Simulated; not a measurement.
# Mg12F23O, r2SCAN: a self-consistent calculation at fixed positions

Program: an electronic-structure code (development build), plane waves with its own PAW datasets. The cell is a crystal's, with a point defect. It was generated, and needn't be a real material.

## Input

Lengths are in Å, energies in eV and positions fractional. Keys for the starting density, mixing and convergence are left out.

```yaml
crystal:
  lattice:
    - [4.60565389, 4.60565389, 0.0]
    - [-4.60565389, 4.60565389, 0.0]
    - [0.0, 0.0, 9.11919471]
  atoms:
    - { symbol: Mg, position: [0.0, 0.0, 0.0] }
    - { symbol: Mg, position: [0.0, 0.0, 0.333333333] }
    - { symbol: Mg, position: [0.0, 0.0, 0.666666667] }
    - { symbol: Mg, position: [0.5, 0.5, 0.0] }
    - { symbol: Mg, position: [0.5, 0.5, 0.333333333] }
    - { symbol: Mg, position: [0.5, 0.5, 0.666666667] }
    - { symbol: Mg, position: [0.5, 0.0, 0.166666667] }
    - { symbol: Mg, position: [0.5, 0.0, 0.5] }
    - { symbol: Mg, position: [0.5, 0.0, 0.833333333] }
    - { symbol: Mg, position: [0.0, 0.5, 0.166666667] }
    - { symbol: Mg, position: [0.0, 0.5, 0.5] }
    - { symbol: Mg, position: [0.0, 0.5, 0.833333333] }
    - { symbol: F, position: [0.304, 0.0, 0.0] }
    - { symbol: F, position: [0.304, 0.0, 0.333333333] }
    - { symbol: F, position: [0.304, 0.0, 0.666666667] }
    - { symbol: F, position: [0.804, 0.5, 0.0] }
    - { symbol: F, position: [0.804, 0.5, 0.333333333] }
    - { symbol: F, position: [0.804, 0.5, 0.666666667] }
    - { symbol: F, position: [0.696, 0.0, 0.0] }
    - { symbol: F, position: [0.696, 0.0, 0.333333333] }
    - { symbol: F, position: [0.696, 0.0, 0.666666667] }
    - { symbol: F, position: [0.196, 0.5, 0.0] }
    - { symbol: F, position: [0.196, 0.5, 0.333333333] }
    - { symbol: F, position: [0.196, 0.5, 0.666666667] }
    - { symbol: F, position: [0.5, 0.696, 0.166666667] }
    - { symbol: F, position: [0.5, 0.696, 0.5] }
    - { symbol: F, position: [0.5, 0.696, 0.833333333] }
    - { symbol: F, position: [0.0, 0.196, 0.166666667] }
    - { symbol: F, position: [0.0, 0.196, 0.5] }
    - { symbol: F, position: [0.0, 0.196, 0.833333333] }
    - { symbol: F, position: [0.5, 0.304, 0.166666667] }
    - { symbol: F, position: [0.5, 0.304, 0.5] }
    - { symbol: F, position: [0.5, 0.304, 0.833333333] }
    - { symbol: F, position: [0.0, 0.804, 0.166666667] }
    - { symbol: F, position: [0.0, 0.804, 0.5] }
    - { symbol: O, position: [0.0, 0.804, 0.833333333], spin: 1.0 }
kpoints:
  mp_grid: { grid: [3, 3, 2], shift: [0.5, 0.5, 0.5] }
magnetization:
  spin_polarized: true
scf:
  occupations: { method: gaussian, width: 0.0903 }
hamiltonian:
  pseudopotentials: { kind: paw }
  xc: r2scan
basis:
  ecutwfc: 500
```

## Result

- Free energy: -42374.5637 eV per cell, -1177.0712 eV per atom (its zero depends on the PAW datasets)
- Energy extrapolated to zero smearing: -42374.5637 eV per cell
- Valence electrons: 287
- k-points at the start of the run: 4
- Spin: collinear

Electrons near each atom are the smooth valence density's integral over a sphere (radii in Å: Mg 1.40, F 0.96, O 0.95). The spheres may overlap, only waves up to 11 Å⁻¹ are summed, and the values aren't ionic charges. The spin moments are the program's own, from other spheres that don't overlap.

| Atom | Electrons | Spin moment, μB |
|---|---|---|
| Mg 1 | 9.99 | 0.00 |
| Mg 2 | 9.92 | 0.00 |
| Mg 3 | 9.99 | 0.00 |
| Mg 4 | 9.92 | 0.00 |
| Mg 5 | 9.92 | 0.00 |
| Mg 6 | 9.92 | 0.00 |
| Mg 7 | 9.92 | 0.00 |
| Mg 8 | 9.92 | 0.00 |
| Mg 9 | 9.92 | 0.00 |
| Mg 10 | 9.92 | 0.00 |
| Mg 11 | 9.92 | 0.00 |
| Mg 12 | 9.99 | 0.00 |
| F 13 | 6.81 | 0.01 |
| F 14 | 6.81 | 0.00 |
| F 15 | 6.81 | 0.01 |
| F 16 | 6.81 | 0.00 |
| F 17 | 6.81 | 0.00 |
| F 18 | 6.81 | 0.00 |
| F 19 | 6.81 | 0.01 |
| F 20 | 6.81 | 0.00 |
| F 21 | 6.81 | 0.01 |
| F 22 | 6.81 | 0.00 |
| F 23 | 6.81 | 0.00 |
| F 24 | 6.81 | 0.00 |
| F 25 | 6.81 | 0.00 |
| F 26 | 6.81 | 0.00 |
| F 27 | 6.81 | 0.00 |
| F 28 | 6.81 | 0.00 |
| F 29 | 6.81 | 0.00 |
| F 30 | 6.81 | 0.00 |
| F 31 | 6.81 | 0.00 |
| F 32 | 6.81 | 0.00 |
| F 33 | 6.81 | 0.00 |
| F 34 | 6.81 | 0.00 |
| F 35 | 6.81 | 0.00 |
| O 36 | 5.53 | 0.79 |

Long-wave Fourier components of the smooth valence density, as its integral over the cell times exp(-iG·r), in electrons:

| h k l | d, Å | Re | Im |
|---|---|---|---|
| 0 0 1 | 9.119 | -0.52 | -0.89 |
| 0 1 0 | 6.513 | -0.36 | -0.99 |
| 1 0 0 | 6.513 | -0.97 | 0.00 |
| 0 1 1 | 5.300 | 0.71 | -0.83 |
| 0 1 -1 | 5.300 | -1.07 | -0.20 |
| 1 0 1 | 5.300 | -0.50 | -0.87 |
| 1 0 -1 | 5.300 | -0.50 | 0.87 |
| 1 1 0 | 4.606 | -0.34 | -0.97 |
| 1 -1 0 | 4.606 | -0.34 | 0.97 |
| 0 0 2 | 4.560 | 0.55 | -0.95 |
| 1 1 1 | 4.111 | 0.69 | -0.81 |
| 1 1 -1 | 4.111 | -1.04 | -0.19 |
| 1 -1 1 | 4.111 | -1.04 | 0.19 |
| 1 -1 -1 | 4.111 | 0.69 | 0.81 |

This state isn't known to be the ground state.
